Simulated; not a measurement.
# CNH5, r2SCAN: a self-consistent calculation at fixed positions

Program: an electronic-structure code (development build), plane waves with its own PAW datasets. The system is an isolated atom, molecule or cluster in a periodic box.

## Input

Lengths are in Å, energies in eV and positions fractional. Keys for the starting density, mixing and convergence are left out.

```yaml
crystal:
  lattice:
    - [9.600192, 0.0, 0.0]
    - [0.0, 9.837518, 0.0]
    - [0.0, 0.0, 10.464839]
  atoms:
    - { symbol: C, position: [0.504834334, 0.517182731, 0.564404929] }
    - { symbol: "N", position: [0.523871041, 0.488450809, 0.424329988] }
    - { symbol: H, position: [0.408115929, 0.566068763, 0.562815738] }
    - { symbol: H, position: [0.591884071, 0.601729681, 0.582923569] }
    - { symbol: H, position: [0.507004785, 0.442543788, 0.625604222] }
    - { symbol: H, position: [0.456204014, 0.398270319, 0.427169437] }
    - { symbol: H, position: [0.469876906, 0.554340938, 0.374395778] }
kpoints:
  mp_grid: { grid: [1, 1, 1], shift: [0.0, 0.0, 0.0] }
magnetization:
  spin_polarized: false
scf:
  occupations: { method: gaussian, width: 0.1072 }
  lower_state_search: "off"
hamiltonian:
  pseudopotentials: { kind: paw }
  xc: r2scan
basis:
  ecutwfc: 500
```

## Result

- Free energy: -716.1730 eV per cell, -102.3104 eV per atom (its zero depends on the PAW datasets)
- Energy extrapolated to zero smearing: -716.1730 eV per cell
- Valence electrons: 14
- k-points at the start of the run: 1
- Spin: not polarised

Electrons near each atom are the smooth valence density's integral over a sphere (radii in Å: C 1.06, N 1.02, H 0.66). The spheres may overlap, only waves up to 11 Å⁻¹ are summed, and the values aren't ionic charges.

| Atom | Electrons |
|---|---|
| C 1 | 4.72 |
| N 2 | 5.38 |
| H 3 | 0.95 |
| H 4 | 0.77 |
| H 5 | 1.04 |
| H 6 | 0.85 |
| H 7 | 1.05 |

Long-wave Fourier components of the smooth valence density, as its integral over the cell times exp(-iG·r), in electrons:

| h k l | d, Å | Re | Im |
|---|---|---|---|
| 0 0 1 | 10.465 | -11.8 | -0.34 |
| 0 1 0 | 9.838 | -12.8 | 0.41 |
| 1 0 0 | 9.600 | -12.9 | 0.64 |
| 0 1 1 | 7.168 | 10.2 | 0.03 |
| 0 1 -1 | 7.168 | 11.4 | -0.77 |
| 1 0 1 | 7.074 | 10.9 | -0.12 |
| 1 0 -1 | 7.074 | 10.8 | -0.91 |
| 1 1 0 | 6.871 | 11.8 | -0.87 |
| 1 -1 0 | 6.871 | 12.0 | -0.31 |
| 1 1 1 | 5.744 | -9.56 | 0.23 |
| 1 1 -1 | 5.744 | -10.3 | 1.24 |
| 1 -1 1 | 5.744 | -10.7 | -0.14 |
| 1 -1 -1 | 5.744 | -9.44 | 0.58 |
| 0 0 2 | 5.232 | 6.37 | 0.52 |

This state isn't known to be the ground state.
